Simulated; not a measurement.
# Fe2, PBE: a self-consistent calculation at fixed positions

Program: an electronic-structure code (development build), plane waves with its own PAW datasets. The cell is a known structure type with other elements put in, at an estimated volume. It was generated, and needn't be a real material.

## Input

Lengths are in Å, energies in eV and positions fractional. Keys for the starting density, mixing and convergence are left out.

```yaml
crystal:
  lattice:
    - [2.84268717, 0.05891386, 0.07455854]
    - [0.01320232, 2.8957625, -0.02784995]
    - [-0.02302852, 0.12425213, 2.95138852]
  atoms:
    - { symbol: Fe, position: [0.998048467, 0.974332624, 0.011431312], spin: 2.42, spin_axis: [-0.20155, 0.97702, 0.06935] }
    - { symbol: Fe, position: [0.52352326, 0.468000954, 0.509423569], spin: 2.42, spin_axis: [0.4326, -0.36397, -0.82485] }
kpoints:
  mp_grid: { grid: [6, 6, 6], shift: [0.5, 0.0, 0.0] }
magnetization:
  noncollinear: true
  spin_orbit: false
scf:
  occupations: { method: fermi_dirac }
hamiltonian:
  pseudopotentials: { kind: paw }
  xc: pbe
basis:
  ecutwfc: 420
```

## Result

The moments were held by a constraint that the input above leaves out: spin_locking {"lock_directions": true}.

- Free energy: -8960.3311 eV per cell, -4480.1655 eV per atom (its zero depends on the PAW datasets)
- Energy extrapolated to zero smearing: -8960.2746 eV per cell
- Valence electrons: 32
- k-points at the start of the run: 108
- Spin: spinor wavefunctions
- Total spin moment of the cell: about (0.5, 1.3, -1.6) μB

Electrons near each atom are the smooth valence density's integral over a sphere (radii in Å: Fe 1.40). The spheres may overlap, only waves up to 11 Å⁻¹ are summed, and the values aren't ionic charges. The spin moments are the program's own, under a smooth weight round each atom that overlaps its neighbours', so an atom can show some of a neighbour's spin and they needn't add up to the total.

| Atom | Electrons | Spin moment (x, y, z), μB |
|---|---|---|
| Fe 1 | 15.83 | -0.41, 2.05, 0.12 |
| Fe 2 | 15.83 | 0.91, -0.74, -1.74 |

Long-wave Fourier components of the smooth valence density, as its integral over the cell times exp(-iG·r), in electrons:

| h k l | d, Å | Re | Im |
|---|---|---|---|
| 0 0 1 | 2.952 | -0.01 | -0.14 |
| 0 1 0 | 2.893 | 0.08 | -0.44 |
| 1 0 0 | 2.843 | 0.12 | 1.78 |
| 0 1 1 | 2.100 | 17.4 | 2.02 |
| 1 0 1 | 2.067 | 17.0 | -2.28 |
| 1 1 0 | 2.053 | 17.0 | 1.93 |
| 0 1 -1 | 2.034 | 16.4 | 4.14 |
| 1 0 -1 | 2.029 | 16.8 | -0.04 |
| 1 -1 0 | 2.004 | 16.1 | -4.09 |
| 1 1 1 | 1.715 | -0.04 | 0.76 |
| 1 -1 -1 | 1.665 | 0.26 | 1.42 |
| 1 1 -1 | 1.658 | -0.16 | 0.88 |
| 1 -1 1 | 1.651 | 0.39 | 1.20 |
| 0 0 2 | 1.476 | 11.5 | -1.51 |
